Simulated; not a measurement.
# TmZn5, PBE: a self-consistent calculation at fixed positions

Program: an electronic-structure code (development build), plane waves with its own PAW datasets. The cell is a known structure type with other elements put in, then strained and with its atoms displaced. It was generated, and needn't be a real material.

## Input

Lengths are in Å, energies in eV and positions fractional. Keys for the starting density, mixing and convergence are left out.

```yaml
crystal:
  lattice:
    - [2.696253, 4.776424, 0.049358]
    - [-2.719775, 4.790004, 0.014445]
    - [0.027118, 0.028612, 4.180421]
  atoms:
    - { symbol: Tm, position: [0.97959, 0.032455, 0.006425] }
    - { symbol: Zn, position: [0.328259, 0.336154, 0.985672] }
    - { symbol: Zn, position: [0.678709, 0.647722, 0.018304] }
    - { symbol: Zn, position: [0.49392, 0.477356, 0.501078] }
    - { symbol: Zn, position: [0.489535, 0.025, 0.500551] }
    - { symbol: Zn, position: [0.988928, 0.513712, 0.466339] }
kpoints:
  mp_grid: { grid: [4, 4, 4], shift: [0.5, 0.5, 0.0] }
magnetization:
  spin_polarized: false
scf:
  occupations: { method: fermi_dirac, width: 0.1109 }
  lower_state_search: "off"
hamiltonian:
  pseudopotentials: { kind: paw }
  xc: pbe
basis:
  ecutwfc: 420
```

## Result

- Free energy: -29507.8869 eV per cell, -4917.9812 eV per atom (its zero depends on the PAW datasets)
- Energy extrapolated to zero smearing: -29507.6470 eV per cell
- Valence electrons: 83
- k-points at the start of the run: 32
- Spin: not polarised

Electrons near each atom are the smooth valence density's integral over a sphere (radii in Å: Tm 1.40, Zn 1.40). The spheres may overlap, only waves up to 11 Å⁻¹ are summed, and the values aren't ionic charges.

| Atom | Electrons |
|---|---|
| Tm 1 | 20.78 |
| Zn 2 | 11.47 |
| Zn 3 | 11.33 |
| Zn 4 | 11.38 |
| Zn 5 | 11.33 |
| Zn 6 | 11.37 |

Long-wave Fourier components of the smooth valence density, as its integral over the cell times exp(-iG·r), in electrons:

| h k l | d, Å | Re | Im |
|---|---|---|---|
| 1 1 0 | 4.783 | -1.12 | 1.19 |
| 0 1 0 | 4.723 | -2.78 | -6.66 |
| 1 0 0 | 4.702 | -0.41 | 2.33 |
| 0 0 1 | 4.180 | 8.65 | -2.96 |
| 1 1 1 | 3.169 | 14.8 | -2.70 |
| 1 0 1 | 3.152 | 18.9 | 0.03 |
| 0 1 -1 | 3.137 | 13.1 | -3.29 |
| 1 1 -1 | 3.126 | 17.8 | -5.19 |
| 0 1 1 | 3.123 | 16.1 | -0.59 |
| 1 0 -1 | 3.097 | 15.1 | 5.00 |
| 1 2 0 | 2.754 | 22.9 | -4.25 |
| 2 1 0 | 2.742 | 23.1 | -1.49 |
| 1 -1 0 | 2.708 | 22.0 | -0.15 |
| 2 2 0 | 2.391 | 27.0 | -1.47 |

This state isn't known to be the ground state.
